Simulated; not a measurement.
# Sc3SnSi, r2SCAN: a self-consistent calculation at fixed positions

Program: an electronic-structure code (development build), plane waves with its own PAW datasets. The cell is a known structure type with other elements put in, then strained and with its atoms displaced. It was generated, and needn't be a real material.

## Input

Lengths are in Å, energies in eV and positions fractional. Keys for the starting density, mixing and convergence are left out.

```yaml
crystal:
  lattice:
    - [4.858516, -0.068745, -0.018044]
    - [-0.068745, 4.654958, 0.010185]
    - [-0.018044, 0.010185, 4.670178]
  atoms:
    - { symbol: Sc, position: [0.98806, 0.501822, 0.504771] }
    - { symbol: Sc, position: [0.496915, 0.991429, 0.50515] }
    - { symbol: Sc, position: [0.496825, 0.499656, 0.005603] }
    - { symbol: Sn, position: [0.003915, 0.002153, 0.001882] }
    - { symbol: Si, position: [0.503084, 0.50351, 0.508871] }
kpoints:
  mp_grid: { grid: [4, 4, 4], shift: [0.0, 0.0, 0.0] }
magnetization:
  spin_polarized: false
scf:
  occupations: { method: fermi_dirac }
  lower_state_search: "off"
hamiltonian:
  pseudopotentials: { kind: paw }
  xc: r2scan
basis:
  ecutwfc: 500
```

## Result

- Free energy: -13101.1213 eV per cell, -2620.2243 eV per atom (its zero depends on the PAW datasets)
- Energy extrapolated to zero smearing: -13101.0939 eV per cell
- Valence electrons: 51
- k-points at the start of the run: 36
- Spin: not polarised

Electrons near each atom are the smooth valence density's integral over a sphere (radii in Å: Sc 1.40, Sn 1.40, Si 1.40). The spheres may overlap, only waves up to 11 Å⁻¹ are summed, and the values aren't ionic charges.

| Atom | Electrons |
|---|---|
| Sc 1 | 9.66 |
| Sc 2 | 9.79 |
| Sc 3 | 9.78 |
| Sn 4 | 12.25 |
| Si 5 | 4.32 |

Long-wave Fourier components of the smooth valence density, as its integral over the cell times exp(-iG·r), in electrons:

| h k l | d, Å | Re | Im |
|---|---|---|---|
| 1 0 0 | 4.857 | -0.19 | 0.09 |
| 0 0 1 | 4.670 | -0.10 | 0.24 |
| 0 1 0 | 4.654 | -0.11 | 0.45 |
| 1 -1 0 | 3.410 | 3.88 | -0.33 |
| 1 0 -1 | 3.379 | 3.85 | -0.81 |
| 1 0 1 | 3.354 | 3.77 | -0.76 |
| 1 1 0 | 3.313 | 3.72 | -1.21 |
| 0 1 1 | 3.303 | 3.64 | -0.56 |
| 0 1 -1 | 3.289 | 3.65 | -0.69 |
| 1 -1 -1 | 2.765 | 24.2 | 0.94 |
| 1 -1 1 | 2.743 | 24.1 | -0.29 |
| 1 1 -1 | 2.705 | 23.7 | 1.28 |
| 1 1 1 | 2.699 | 23.7 | 0.08 |
| 2 0 0 | 2.428 | 22.4 | 0.78 |

This state isn't known to be the ground state.
